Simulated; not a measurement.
# SbNiTm, PBE: a self-consistent calculation at fixed positions

Program: an electronic-structure code (development build), plane waves with its own PAW datasets. The cell is a crystal's, with a point defect. It was generated, and needn't be a real material.

## Input

Lengths are in Å, energies in eV and positions fractional. Keys for the starting density, mixing and convergence are left out.

```yaml
crystal:
  lattice:
    - [0.008927, 2.970584, 3.194086]
    - [3.224197, -0.038928, 3.241941]
    - [3.274786, 3.069028, -0.089517]
  atoms:
    - { symbol: Sb, position: [0.51408, 0.489933, 0.510518] }
    - { symbol: Ni, position: [0.269028, 0.265847, 0.21604] }
    - { symbol: Tm, position: [0.000314, 0.981134, 0.033821] }
kpoints:
  mp_grid: { grid: [5, 5, 5], shift: [0.5, 0.5, 0.0] }
magnetization:
  spin_polarized: false
scf:
  occupations: { method: fermi_dirac }
  lower_state_search: "off"
hamiltonian:
  pseudopotentials: { kind: paw }
  xc: pbe
basis:
  ecutwfc: 420
```

## Result

- Free energy: -25237.4752 eV per cell, -8412.4917 eV per atom (its zero depends on the PAW datasets)
- Energy extrapolated to zero smearing: -25237.2538 eV per cell
- Valence electrons: 56
- k-points at the start of the run: 63
- Spin: not polarised

Electrons near each atom are the smooth valence density's integral over a sphere (radii in Å: Sb 1.40, Ni 1.38, Tm 1.40). The spheres may overlap, only waves up to 11 Å⁻¹ are summed, and the values aren't ionic charges.

| Atom | Electrons |
|---|---|
| Sb 1 | 13.25 |
| Ni 2 | 17.73 |
| Tm 3 | 21.01 |

Long-wave Fourier components of the smooth valence density, as its integral over the cell times exp(-iG·r), in electrons:

| h k l | d, Å | Re | Im |
|---|---|---|---|
| 0 0 1 | 3.762 | 10.0 | -17.7 |
| 0 1 0 | 3.683 | 5.55 | -13.4 |
| 1 1 1 | 3.622 | 7.17 | 14.1 |
| 1 0 0 | 3.605 | 5.39 | -13.8 |
| 1 1 0 | 3.260 | 12.0 | 4.77 |
| 0 1 1 | 3.244 | 11.8 | -3.19 |
| 1 0 1 | 3.037 | 10.7 | -6.04 |
| 1 0 -1 | 2.314 | 30.9 | -1.23 |
| 1 2 1 | 2.286 | 31.4 | -1.12 |
| 0 1 -1 | 2.272 | 30.0 | 1.53 |
| 1 1 2 | 2.238 | 30.0 | -2.58 |
| 1 -1 0 | 2.197 | 30.2 | -2.72 |
| 2 1 1 | 2.175 | 29.9 | -3.77 |
| 1 1 -1 | 1.987 | 0.79 | -5.89 |

This state isn't known to be the ground state.
